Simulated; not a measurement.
# Hg6Nd2, PBE: a self-consistent calculation at fixed positions

Program: an electronic-structure code (development build), plane waves with its own PAW datasets. The cell is a known structure type with other elements put in, at an estimated volume. It was generated, and needn't be a real material.

## Input

Lengths are in Å, energies in eV and positions fractional. Keys for the starting density, mixing and convergence are left out.

```yaml
crystal:
  lattice:
    - [9.31736803, 0.0, 0.0]
    - [0.0, 4.65868402, 0.0]
    - [0.0, 0.0, 4.65868402]
  atoms:
    - { symbol: Hg, position: [0.0, 0.5, 0.5], spin: 0.0 }
    - { symbol: Hg, position: [0.5, 0.5, 0.5], spin: 0.0 }
    - { symbol: Hg, position: [0.25, 0.0, 0.5], spin: 0.0 }
    - { symbol: Hg, position: [0.75, 0.0, 0.5], spin: 0.0 }
    - { symbol: Hg, position: [0.25, 0.5, 0.0], spin: 0.0 }
    - { symbol: Hg, position: [0.75, 0.5, 0.0], spin: 0.0 }
    - { symbol: Nd, position: [0.0, 0.0, 0.0], spin: 3.0 }
    - { symbol: Nd, position: [0.5, 0.0, 0.0], spin: 3.0 }
kpoints:
  mp_grid: { grid: [2, 4, 4], shift: [0.5, 0.0, 0.0] }
magnetization:
  spin_polarized: true
scf:
  occupations: { method: fermi_dirac }
hamiltonian:
  pseudopotentials: { kind: paw }
  xc: pbe
basis:
  ecutwfc: 420
```

## Result

- Free energy: -97545.6066 eV per cell, -12193.2008 eV per atom (its zero depends on the PAW datasets)
- Energy extrapolated to zero smearing: -97545.3919 eV per cell
- Valence electrons: 148
- k-points at the start of the run: 16 (the crystal's symmetry wasn't imposed)
- Spin: collinear
- Total spin moment of the cell: about 8.3 μB

Electrons near each atom are the smooth valence density's integral over a sphere (radii in Å: Hg 1.40, Nd 1.40). The spheres may overlap, only waves up to 11 Å⁻¹ are summed, and the values aren't ionic charges. The spin moments are the program's own, from other spheres that don't overlap.

| Atom | Electrons | Spin moment, μB |
|---|---|---|
| Hg 1 | 18.59 | 0.07 |
| Hg 2 | 18.59 | 0.07 |
| Hg 3 | 18.59 | 0.06 |
| Hg 4 | 18.59 | 0.06 |
| Hg 5 | 18.59 | 0.06 |
| Hg 6 | 18.59 | 0.06 |
| Nd 7 | 11.54 | 3.58 |
| Nd 8 | 11.54 | 3.58 |

Long-wave Fourier components of the smooth valence density, as its integral over the cell times exp(-iG·r), in electrons:

| h k l | d, Å | Re | Im |
|---|---|---|---|
| 0 0 1 | 4.659 | -12.9 | 0.00 |
| 0 1 0 | 4.659 | -12.9 | 0.00 |
| 2 0 0 | 4.659 | -12.8 | 0.00 |
| 0 1 1 | 3.294 | -12.3 | 0.00 |
| 0 1 -1 | 3.294 | -12.3 | 0.00 |
| 2 0 1 | 3.294 | -12.3 | 0.00 |
| 2 0 -1 | 3.294 | -12.3 | 0.00 |
| 2 1 0 | 3.294 | -12.3 | 0.00 |
| 2 -1 0 | 3.294 | -12.3 | 0.00 |
| 2 1 1 | 2.690 | 79.1 | 0.00 |
| 2 1 -1 | 2.690 | 79.1 | 0.00 |
| 2 -1 1 | 2.690 | 79.1 | 0.00 |
| 2 -1 -1 | 2.690 | 79.1 | 0.00 |
| 0 0 2 | 2.329 | 66.8 | 0.00 |

This state isn't known to be the ground state. An open f shell has many self-consistent states, and a run often ends in a higher one.
